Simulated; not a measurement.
# CsTa3O10Ca2, r2SCAN: a self-consistent calculation at fixed positions

Program: an electronic-structure code (development build), plane waves with its own PAW datasets. The cell is strained, with displaced atoms. It was generated, and needn't be a real material.

## Input

Lengths are in Å, energies in eV and positions fractional. Keys for the starting density, mixing and convergence are left out.

```yaml
crystal:
  lattice:
    - [3.86135409, -0.04407885, 0.01235193]
    - [-0.04407885, 3.86957449, 0.01872206]
    - [0.0487374, 0.07387222, 15.27156131]
  atoms:
    - { symbol: Cs, position: [0.49402897, 0.49765522, 0.50130081] }
    - { symbol: Ta, position: [0.99879122, 0.00708218, 7.845e-05] }
    - { symbol: Ta, position: [0.9960664, 0.99703976, 0.28092427] }
    - { symbol: Ta, position: [0.99923818, 0.00096467, 0.72303787] }
    - { symbol: O, position: [0.99569034, 0.49808314, 0.25477243] }
    - { symbol: O, position: [0.4988377, 0.00304526, 0.25500529] }
    - { symbol: O, position: [0.99847346, 0.49923388, 0.74454858] }
    - { symbol: O, position: [0.49647153, 0.0002961, 0.74477325] }
    - { symbol: O, position: [0.99586765, 0.99924929, 0.12485183] }
    - { symbol: O, position: [0.00162029, 0.00461802, 0.87581439] }
    - { symbol: O, position: [0.99157393, 0.99603102, 0.39136031] }
    - { symbol: O, position: [0.00399017, 0.00069048, 0.61130633] }
    - { symbol: Ca, position: [0.50158528, 0.49783118, 0.14510094] }
    - { symbol: Ca, position: [0.49871558, 0.50265874, 0.8538598] }
    - { symbol: O, position: [0.00519478, 0.50247852, 0.99991132] }
    - { symbol: O, position: [0.49654609, 0.99747482, 0.00135278] }
kpoints:
  mp_grid: { grid: [5, 5, 2], shift: [0.5, 0.5, 0.5] }
magnetization:
  spin_polarized: false
scf:
  occupations: { method: fermi_dirac }
  lower_state_search: "off"
hamiltonian:
  pseudopotentials: { kind: paw }
  xc: r2scan
basis:
  ecutwfc: 500
```

## Result

- Free energy: -44871.7542 eV per cell, -2804.4846 eV per atom (its zero depends on the PAW datasets)
- Energy extrapolated to zero smearing: -44871.7542 eV per cell
- Valence electrons: 128
- k-points at the start of the run: 25
- Spin: not polarised

Electrons near each atom are the smooth valence density's integral over a sphere (radii in Å: Cs 1.40, Ta 1.40, O 0.95, Ca 1.40). The spheres may overlap, only waves up to 11 Å⁻¹ are summed, and the values aren't ionic charges.

| Atom | Electrons |
|---|---|
| Cs 1 | 6.69 |
| Ta 2 | 12.47 |
| Ta 3 | 12.48 |
| Ta 4 | 12.49 |
| O 5 | 5.86 |
| O 6 | 5.86 |
| O 7 | 5.87 |
| O 8 | 5.87 |
| O 9 | 5.80 |
| O 10 | 5.81 |
| O 11 | 5.88 |
| O 12 | 5.86 |
| Ca 13 | 8.34 |
| Ca 14 | 8.35 |
| O 15 | 5.89 |
| O 16 | 5.89 |

Long-wave Fourier components of the smooth valence density, as its integral over the cell times exp(-iG·r), in electrons:

| h k l | d, Å | Re | Im |
|---|---|---|---|
| 0 0 1 | 15.271 | 21.6 | 0.17 |
| 0 0 2 | 7.635 | -16.3 | 0.14 |
| 0 0 3 | 5.090 | 10.4 | -0.58 |
| 0 1 0 | 3.869 | 27.3 | -0.36 |
| 1 0 0 | 3.861 | 27.3 | 0.13 |
| 0 0 4 | 3.818 | 23.7 | -0.55 |
| 0 1 1 | 3.759 | 0.91 | -0.33 |
| 1 0 1 | 3.749 | 1.59 | -0.07 |
| 0 1 -1 | 3.741 | 0.64 | -0.29 |
| 1 0 -1 | 3.737 | -0.04 | -0.23 |
| 0 1 2 | 3.465 | -5.35 | 0.20 |
| 1 0 2 | 3.454 | -5.26 | -0.13 |
| 0 1 -2 | 3.438 | -4.86 | -0.43 |
| 1 0 -2 | 3.436 | -4.90 | -1.00 |

This state isn't known to be the ground state.
